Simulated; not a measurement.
# Ni2, revPBE: a self-consistent calculation at fixed positions

Program: an electronic-structure code (development build), plane waves with its own PAW datasets. The cell is a known structure type with other elements put in, at an estimated volume. It was generated, and needn't be a real material.

## Input

Lengths are in Å, energies in eV and positions fractional. Keys for the starting density, mixing and convergence are left out.

```yaml
crystal:
  lattice:
    - [2.451847, -0.000731, 0.007496]
    - [-0.000731, 2.503914, -0.007262]
    - [0.010601, -0.01027, 3.589573]
  atoms:
    - { symbol: Ni, position: [0.070217, 0.980686, 0.955506], spin: 1.64, spin_axis: [-0.34992, 0.77409, 0.52759] }
    - { symbol: Ni, position: [0.548826, 0.575851, 0.515413], spin: 1.64, spin_axis: [-0.15217, -0.93434, 0.32225] }
kpoints:
  mp_grid: { grid: [7, 7, 5], shift: [0.5, 0.0, 0.5] }
magnetization:
  noncollinear: true
  spin_orbit: false
scf:
  occupations: { method: fermi_dirac, width: 0.058 }
hamiltonian:
  pseudopotentials: { kind: paw }
  xc: revpbe
basis:
  ecutwfc: 420
```

## Result

The moments were held by a constraint that the input above leaves out: spin_locking {"lock_directions": true}.

- Free energy: -11686.1254 eV per cell, -5843.0627 eV per atom (its zero depends on the PAW datasets)
- Energy extrapolated to zero smearing: -11686.0888 eV per cell
- Valence electrons: 36
- k-points at the start of the run: 123
- Spin: spinor wavefunctions
- Total spin moment of the cell: about (0.0, 0.0, 0.0) μB

Electrons near each atom are the smooth valence density's integral over a sphere (radii in Å: Ni 1.38). The spheres may overlap, only waves up to 11 Å⁻¹ are summed, and the values aren't ionic charges. The spin moments are the program's own, under a smooth weight round each atom that overlaps its neighbours', so an atom can show some of a neighbour's spin and they needn't add up to the total.

| Atom | Electrons | Spin moment (x, y, z), μB |
|---|---|---|
| Ni 1 | 18.05 | -0.01, 0.02, 0.01 |
| Ni 2 | 18.05 | -0.01, -0.02, 0.01 |

Long-wave Fourier components of the smooth valence density, as its integral over the cell times exp(-iG·r), in electrons:

| h k l | d, Å | Re | Im |
|---|---|---|---|
| 0 0 1 | 3.590 | -0.50 | 5.49 |
| 0 1 0 | 2.504 | 1.28 | 7.15 |
| 1 0 0 | 2.452 | -0.60 | -1.52 |
| 0 1 -1 | 2.059 | 20.5 | -5.64 |
| 0 1 1 | 2.048 | 18.7 | -1.62 |
| 1 0 1 | 2.030 | 20.1 | -5.85 |
| 1 0 -1 | 2.019 | 18.2 | -9.13 |
| 0 0 2 | 1.795 | 17.4 | 3.21 |
| 1 -1 0 | 1.752 | 17.0 | -3.38 |
| 1 1 0 | 1.751 | 15.4 | -9.46 |
| 1 -1 1 | 1.580 | -0.31 | -2.93 |
| 1 1 1 | 1.574 | 3.00 | 6.05 |
| 1 1 -1 | 1.574 | 0.43 | 0.58 |
| 1 -1 -1 | 1.569 | -2.46 | -8.33 |
